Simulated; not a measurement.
# Th4Ga2, a composed functional +U: a self-consistent calculation at fixed positions

Program: an electronic-structure code (development build), plane waves with its own PAW datasets. The cell is strained, with displaced atoms. It was generated, and needn't be a real material.

## Input

Lengths are in Å, energies in eV and positions fractional. Keys for the starting density, mixing and convergence are left out.

```yaml
crystal:
  lattice:
    - [-0.00516, 0.10604, 5.844638]
    - [3.818699, -3.751157, 2.852412]
    - [3.696197, 3.623495, -2.8589]
  atoms:
    - { symbol: Th, position: [0.661563, 0.48837, 0.829671] }
    - { symbol: Th, position: [0.142121, 0.204107, 0.502571] }
    - { symbol: Th, position: [0.341854, 0.508886, 0.186158] }
    - { symbol: Th, position: [0.830641, 0.833368, 0.522411] }
    - { symbol: Ga, position: [0.237918, 0.003632, 0.000586] }
    - { symbol: Ga, position: [0.75902, 0.007595, 0.021459] }
kpoints:
  mp_grid: { grid: [4, 4, 4], shift: [0.5, 0.0, 0.5] }
magnetization:
  spin_polarized: false
scf:
  occupations: { method: gaussian, width: 0.0349 }
  lower_state_search: "off"
hamiltonian:
  pseudopotentials: { kind: paw }
  xc: { exchange: r2scan, correlation: pbesol }
  hubbard:
    projectors: all-electron-ortho-atomic
    sites: [{ species: Th, l: f, u_eff: 2.42 }]
basis:
  ecutwfc: 500
```

## Result

- Free energy: -60632.2052 eV per cell, -10105.3675 eV per atom (its zero depends on the PAW datasets)
- Energy extrapolated to zero smearing: -60632.2033 eV per cell
- Valence electrons: 74
- k-points at the start of the run: 32
- Spin: not polarised

Electrons near each atom are the smooth valence density's integral over a sphere (radii in Å: Th 1.40, Ga 1.40). The spheres may overlap, only waves up to 11 Å⁻¹ are summed, and the values aren't ionic charges.

| Atom | Electrons |
|---|---|
| Th 1 | 8.56 |
| Th 2 | 8.55 |
| Th 3 | 8.56 |
| Th 4 | 8.54 |
| Ga 5 | 12.23 |
| Ga 6 | 12.24 |

Eigenvalues of the Hubbard occupation matrices (for one spin):

- Th 1 5f: 0.01 0.01 0.02 0.02 0.02 0.03 0.03
- Th 2 5f: 0.01 0.01 0.02 0.02 0.02 0.03 0.03
- Th 3 5f: 0.01 0.02 0.02 0.02 0.02 0.03 0.03
- Th 4 5f: 0.01 0.02 0.02 0.02 0.02 0.03 0.03

Long-wave Fourier components of the smooth valence density, as its integral over the cell times exp(-iG·r), in electrons:

| h k l | d, Å | Re | Im |
|---|---|---|---|
| 0 1 0 | 5.391 | 13.0 | -1.72 |
| 0 0 1 | 5.210 | 13.7 | -0.66 |
| 1 0 0 | 4.685 | 1.75 | 0.79 |
| 1 0 -1 | 4.613 | 0.40 | -0.90 |
| 1 1 0 | 4.610 | 2.45 | 0.19 |
| 1 1 -1 | 4.524 | 2.01 | 0.08 |
| 0 1 1 | 3.756 | 11.2 | -0.97 |
| 0 1 -1 | 3.737 | 11.3 | 0.53 |
| 1 -1 0 | 2.976 | 11.5 | 1.42 |
| 1 -1 -1 | 2.962 | -11.2 | -2.13 |
| 2 1 -1 | 2.921 | -4.22 | 0.23 |
| 1 2 0 | 2.919 | -9.60 | 0.89 |
| 1 0 1 | 2.913 | -8.71 | 0.26 |
| 1 1 1 | 2.900 | 12.6 | -0.97 |

This state isn't known to be the ground state.
